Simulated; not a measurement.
# P4Cs2O, a composed functional: a self-consistent calculation at fixed positions

Program: an electronic-structure code (development build), plane waves with its own PAW datasets. The cell is a known structure type with other elements put in, at an estimated volume. It was generated, and needn't be a real material.

## Input

Lengths are in Å, energies in eV and positions fractional. Keys for the starting density, mixing and convergence are left out.

```yaml
crystal:
  lattice:
    - [0.0, 4.725474, 0.0]
    - [4.725474, 0.0, 0.0]
    - [2.362737, 2.362737, -7.319791]
  atoms:
    - { symbol: P, position: [0.15, 0.15, 0.7] }
    - { symbol: P, position: [0.85, 0.85, 0.3] }
    - { symbol: Cs, position: [0.36, 0.36, 0.28] }
    - { symbol: Cs, position: [0.64, 0.64, 0.72] }
    - { symbol: P, position: [0.5, 0.0, 0.0] }
    - { symbol: P, position: [0.0, 0.5, 0.0] }
    - { symbol: O, position: [0.0, 0.0, 0.0] }
kpoints:
  mp_grid: { grid: [2, 2, 2], shift: [0, 0, 0] }
magnetization:
  spin_polarized: false
scf:
  occupations: { method: fermi_dirac, width: 0.0375 }
hamiltonian:
  pseudopotentials: { kind: paw }
  xc:
    exchange: pbe
    correlation: pbe
    exx: [{ coeff: 0.218, omega: 0.547 }, { coeff: 0.096 }]
basis:
  ecutwfc: 420
```

## Result

The hybrid ran on the mesh above. Its free energy and density were then corrected to a 4×4×3 mesh, by adding the change that a PBE run showed between the two meshes.

- Free energy: -14930.4847 eV per cell, -2132.9264 eV per atom (its zero depends on the PAW datasets)
- Valence electrons: 44
- k-points at the start of the run: 4
- Spin: not polarised

Electrons near each atom are the smooth valence density's integral over a sphere (radii in Å: P 1.39, Cs 1.40, O 0.95). The spheres may overlap, only waves up to 11 Å⁻¹ are summed, and the values aren't ionic charges.

| Atom | Electrons |
|---|---|
| P 1 | 4.02 |
| P 2 | 4.02 |
| Cs 3 | 6.79 |
| Cs 4 | 6.79 |
| P 5 | 3.98 |
| P 6 | 3.98 |
| O 7 | 5.49 |

Long-wave Fourier components of the smooth valence density, as its integral over the cell times exp(-iG·r), in electrons:

| h k l | d, Å | Re | Im |
|---|---|---|---|
| 0 0 1 | 7.320 | 8.70 | 0.00 |
| 0 1 0 | 4.497 | 1.90 | 0.00 |
| 0 1 1 | 4.497 | 1.90 | 0.00 |
| 1 0 0 | 4.497 | 1.90 | 0.00 |
| 1 0 1 | 4.497 | 1.90 | 0.00 |
| 0 0 2 | 3.660 | -2.40 | 0.00 |
| 0 1 2 | 3.395 | 6.93 | 0.00 |
| 0 1 -1 | 3.395 | 6.93 | 0.00 |
| 1 0 2 | 3.395 | 6.93 | 0.00 |
| 1 0 -1 | 3.395 | 6.93 | 0.00 |
| 1 1 1 | 3.341 | 11.7 | 0.00 |
| 1 -1 0 | 3.341 | 11.7 | 0.00 |
| 1 1 0 | 3.040 | -1.22 | 0.00 |
| 1 1 2 | 3.040 | -1.22 | 0.00 |

This state isn't known to be the ground state.
